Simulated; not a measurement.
# Rb2TeCl6, a composed functional: a self-consistent calculation at fixed positions

Program: an electronic-structure code (development build), plane waves with its own PAW datasets. The cell is a known structure type with other elements put in, at an estimated volume. It was generated, and needn't be a real material.

## Input

Lengths are in Å, energies in eV and positions fractional. Keys for the starting density, mixing and convergence are left out.

```yaml
crystal:
  lattice:
    - [0.0, 5.23348, 5.23348]
    - [5.23348, 0.0, 5.23348]
    - [5.23348, 5.23348, 0.0]
  atoms:
    - { symbol: Rb, position: [0.25, 0.25, 0.25] }
    - { symbol: Rb, position: [0.75, 0.75, 0.75] }
    - { symbol: Te, position: [0.0, 0.0, 0.0] }
    - { symbol: Cl, position: [0.76, 0.24, 0.24] }
    - { symbol: Cl, position: [0.24, 0.76, 0.24] }
    - { symbol: Cl, position: [0.24, 0.76, 0.76] }
    - { symbol: Cl, position: [0.76, 0.24, 0.76] }
    - { symbol: Cl, position: [0.24, 0.24, 0.76] }
    - { symbol: Cl, position: [0.76, 0.76, 0.24] }
kpoints:
  mp_grid: { grid: [3, 3, 3], shift: [0.0, 0.0, 0.0] }
magnetization:
  spin_polarized: false
scf:
  occupations: { method: fermi_dirac, width: 0.0502 }
  lower_state_search: "off"
hamiltonian:
  pseudopotentials: { kind: paw }
  xc:
    exchange: { pbe: { weight: 1.0, kappa: 0.797, mu: 0.1487 } }
    correlation: lda
basis:
  ecutwfc: 420
```

## Result

- Free energy: -20013.6388 eV per cell, -2223.7376 eV per atom (its zero depends on the PAW datasets)
- Energy extrapolated to zero smearing: -20013.6388 eV per cell
- Valence electrons: 76
- k-points at the start of the run: 4
- Spin: not polarised

Electrons near each atom are the smooth valence density's integral over a sphere (radii in Å: Rb 1.40, Te 1.40, Cl 1.28). The spheres may overlap, only waves up to 11 Å⁻¹ are summed, and the values aren't ionic charges.

| Atom | Electrons |
|---|---|
| Rb 1 | 7.43 |
| Rb 2 | 7.43 |
| Te 3 | 13.93 |
| Cl 4 | 6.22 |
| Cl 5 | 6.22 |
| Cl 6 | 6.22 |
| Cl 7 | 6.22 |
| Cl 8 | 6.22 |
| Cl 9 | 6.22 |

Long-wave Fourier components of the smooth valence density, as its integral over the cell times exp(-iG·r), in electrons:

| h k l | d, Å | Re | Im |
|---|---|---|---|
| 0 1 0 | 6.043 | 15.6 | 0.00 |
| 1 0 0 | 6.043 | 15.6 | 0.00 |
| 1 1 1 | 6.043 | 15.6 | 0.00 |
| 0 0 1 | 6.043 | 15.6 | 0.00 |
| 0 1 1 | 5.234 | 10.9 | 0.00 |
| 1 0 1 | 5.234 | 10.9 | 0.00 |
| 1 1 0 | 5.234 | 10.9 | 0.00 |
| 1 -1 0 | 3.701 | 12.2 | 0.00 |
| 0 1 -1 | 3.701 | 12.2 | 0.00 |
| 1 0 -1 | 3.701 | 12.2 | 0.00 |
| 1 2 1 | 3.701 | 12.2 | 0.00 |
| 2 1 1 | 3.701 | 12.2 | 0.00 |
| 1 1 2 | 3.701 | 12.2 | 0.00 |
| 0 2 1 | 3.156 | 9.11 | 0.00 |

This state isn't known to be the ground state.
